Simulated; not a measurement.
# Cu4Nd2, a composed functional: a self-consistent calculation at fixed positions

Program: an electronic-structure code (development build), plane waves with its own PAW datasets. The cell matches entry 1527433 of the Crystallography Open Database, at 1.023 times its volume per atom.

## Input

Lengths are in Å, energies in eV and positions fractional. Keys for the starting density, mixing and convergence are left out.

```yaml
crystal:
  lattice:
    - [-2.208655, 3.542775, 3.737631]
    - [4.417311, 0.0, 0.0]
    - [2.208655, 3.542775, -3.737631]
  atoms:
    - { symbol: Cu, position: [0.2165, 0.1659, 0.8847] }
    - { symbol: Cu, position: [0.6153, 0.1659, 0.2835] }
    - { symbol: Cu, position: [0.7835, 0.8341, 0.1153] }
    - { symbol: Cu, position: [0.3847, 0.8341, 0.7165] }
    - { symbol: Nd, position: [0.7883, 0.5383, 0.7117] }
    - { symbol: Nd, position: [0.2117, 0.4617, 0.2883] }
kpoints:
  mp_grid: { grid: [4, 5, 4], shift: [0.5, 0.5, 0.5] }
magnetization:
  spin_polarized: false
scf:
  occupations: { method: fermi_dirac }
  lower_state_search: "off"
hamiltonian:
  pseudopotentials: { kind: paw }
  xc: { exchange: rpw86, correlation: pbe }
basis:
  ecutwfc: 420
```

## Result

- Free energy: -41393.8611 eV per cell, -6898.9768 eV per atom (its zero depends on the PAW datasets)
- Energy extrapolated to zero smearing: -41393.2578 eV per cell
- Valence electrons: 104
- k-points at the start of the run: 26
- Spin: not polarised

Electrons near each atom are the smooth valence density's integral over a sphere (radii in Å: Cu 1.40, Nd 1.40). The spheres may overlap, only waves up to 11 Å⁻¹ are summed, and the values aren't ionic charges.

| Atom | Electrons |
|---|---|
| Cu 1 | 18.54 |
| Cu 2 | 18.54 |
| Cu 3 | 18.54 |
| Cu 4 | 18.54 |
| Nd 5 | 11.60 |
| Nd 6 | 11.60 |

Long-wave Fourier components of the smooth valence density, as its integral over the cell times exp(-iG·r), in electrons:

| h k l | d, Å | Re | Im |
|---|---|---|---|
| 0 0 1 | 5.143 | 13.7 | 0.00 |
| 1 0 0 | 5.143 | -13.7 | 0.00 |
| 0 1 0 | 3.803 | 15.9 | 0.00 |
| 1 -1 -1 | 3.803 | 15.9 | 0.00 |
| 1 0 -1 | 3.738 | -16.6 | 0.00 |
| 1 0 1 | 3.543 | 34.5 | 0.00 |
| 1 1 0 | 2.647 | -19.9 | 0.00 |
| 1 -1 -2 | 2.647 | 19.9 | 0.00 |
| 2 -1 -1 | 2.647 | -19.9 | 0.00 |
| 0 1 -1 | 2.647 | 19.9 | 0.00 |
| 0 1 2 | 2.592 | 32.3 | 0.00 |
| 1 1 1 | 2.592 | 32.3 | 0.00 |
| 2 -1 0 | 2.592 | 32.3 | 0.00 |
| 1 -1 1 | 2.592 | 32.3 | 0.00 |

This state isn't known to be the ground state.
